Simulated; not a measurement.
# PrNiCo2, PBE: a self-consistent calculation at fixed positions

Program: an electronic-structure code (development build), plane waves with its own PAW datasets. The cell is a known structure type with other elements put in, at an estimated volume. It was generated, and needn't be a real material.

## Input

Lengths are in Å, energies in eV and positions fractional. Keys for the starting density, mixing and convergence are left out.

```yaml
crystal:
  lattice:
    - [3.594754, 0.0, 0.0]
    - [-1.797377, 3.113149, 0.0]
    - [0.0, -2.07543, 6.359156]
  atoms:
    - { symbol: Pr, position: [0.0, 0.0, 0.0] }
    - { symbol: Ni, position: [0.5, 0.0, 0.5] }
    - { symbol: Co, position: [0.26121, 0.52242, 0.78363] }
    - { symbol: Co, position: [0.73879, 0.47758, 0.21637] }
kpoints:
  mp_grid: { grid: [6, 6, 3], shift: [0.0, 0.5, 0.5] }
magnetization:
  spin_polarized: false
scf:
  occupations: { method: fermi_dirac }
  lower_state_search: "off"
hamiltonian:
  pseudopotentials: { kind: paw }
  xc: pbe
basis:
  ecutwfc: 420
```

## Result

- Free energy: -23023.6314 eV per cell, -5755.9079 eV per atom (its zero depends on the PAW datasets)
- Energy extrapolated to zero smearing: -23023.5209 eV per cell
- Valence electrons: 65
- k-points at the start of the run: 33
- Spin: not polarised

Electrons near each atom are the smooth valence density's integral over a sphere (radii in Å: Pr 1.40, Ni 1.38, Co 1.39). The spheres may overlap, only waves up to 11 Å⁻¹ are summed, and the values aren't ionic charges.

| Atom | Electrons |
|---|---|
| Pr 1 | 11.04 |
| Ni 2 | 17.13 |
| Co 3 | 16.77 |
| Co 4 | 16.77 |

Long-wave Fourier components of the smooth valence density, as its integral over the cell times exp(-iG·r), in electrons:

| h k l | d, Å | Re | Im |
|---|---|---|---|
| 0 0 1 | 6.359 | 0.40 | 0.00 |
| 0 0 2 | 3.180 | -3.54 | 0.00 |
| 1 0 0 | 3.072 | -9.77 | 0.00 |
| 1 -1 0 | 3.072 | -9.77 | 0.00 |
| 0 1 -1 | 3.072 | -9.77 | 0.00 |
| 0 1 0 | 2.959 | -5.84 | 0.00 |
| 1 0 -1 | 2.959 | -5.84 | 0.00 |
| 1 -1 1 | 2.959 | -5.84 | 0.00 |
| 0 1 -2 | 2.607 | 39.3 | 0.00 |
| 1 0 1 | 2.607 | 39.3 | 0.00 |
| 1 -1 -1 | 2.607 | 39.3 | 0.00 |
| 0 1 1 | 2.412 | -16.0 | 0.00 |
| 1 0 -2 | 2.412 | -16.0 | 0.00 |
| 1 -1 2 | 2.412 | -16.0 | 0.00 |

This state isn't known to be the ground state.
